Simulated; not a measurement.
# Cs2BeCl4, PBE: a self-consistent calculation at fixed positions

Program: an electronic-structure code (development build), plane waves with its own PAW datasets. The cell is a known structure type with other elements put in, at an estimated volume. It was generated, and needn't be a real material.

## Input

Lengths are in Å, energies in eV and positions fractional. Keys for the starting density, mixing and convergence are left out.

```yaml
crystal:
  lattice:
    - [0.0, 5.120876, 0.0]
    - [5.120876, 0.0, 0.0]
    - [2.560438, 2.560438, -8.216766]
  atoms:
    - { symbol: Cs, position: [0.357, 0.357, 0.286] }
    - { symbol: Cs, position: [0.643, 0.643, 0.714] }
    - { symbol: Be, position: [0.0, 0.0, 0.0] }
    - { symbol: Cl, position: [0.149, 0.149, 0.702] }
    - { symbol: Cl, position: [0.851, 0.851, 0.298] }
    - { symbol: Cl, position: [0.5, 0.0, 0.0] }
    - { symbol: Cl, position: [0.0, 0.5, 0.0] }
kpoints:
  mp_grid: { grid: [4, 4, 3], shift: [0.5, 0.5, 0.0] }
magnetization:
  spin_polarized: false
scf:
  occupations: { method: fermi_dirac }
  lower_state_search: "off"
hamiltonian:
  pseudopotentials: { kind: paw }
  xc: pbe
basis:
  ecutwfc: 420
```

## Result

- Free energy: -15762.9260 eV per cell, -2251.8466 eV per atom (its zero depends on the PAW datasets)
- Energy extrapolated to zero smearing: -15762.9260 eV per cell
- Valence electrons: 48
- k-points at the start of the run: 16
- Spin: not polarised

Electrons near each atom are the smooth valence density's integral over a sphere (radii in Å: Cs 1.40, Be 1.31, Cl 1.28). The spheres may overlap, only waves up to 11 Å⁻¹ are summed, and the values aren't ionic charges.

| Atom | Electrons |
|---|---|
| Cs 1 | 6.70 |
| Cs 2 | 6.70 |
| Be 3 | 1.12 |
| Cl 4 | 6.19 |
| Cl 5 | 6.19 |
| Cl 6 | 6.20 |
| Cl 7 | 6.20 |

Long-wave Fourier components of the smooth valence density, as its integral over the cell times exp(-iG·r), in electrons:

| h k l | d, Å | Re | Im |
|---|---|---|---|
| 0 0 1 | 8.217 | 7.28 | 0.00 |
| 0 1 0 | 4.889 | 0.39 | 0.00 |
| 0 1 1 | 4.889 | 0.39 | 0.00 |
| 1 0 0 | 4.889 | 0.39 | 0.00 |
| 1 0 1 | 4.889 | 0.39 | 0.00 |
| 0 0 2 | 4.108 | -6.43 | 0.00 |
| 0 1 2 | 3.741 | -0.32 | 0.00 |
| 0 1 -1 | 3.741 | -0.32 | 0.00 |
| 1 0 2 | 3.741 | -0.32 | 0.00 |
| 1 0 -1 | 3.741 | -0.32 | 0.00 |
| 1 1 1 | 3.621 | 8.82 | 0.00 |
| 1 -1 0 | 3.621 | 8.82 | 0.00 |
| 1 1 0 | 3.313 | -11.7 | 0.00 |
| 1 1 2 | 3.313 | -11.7 | 0.00 |

This state isn't known to be the ground state.
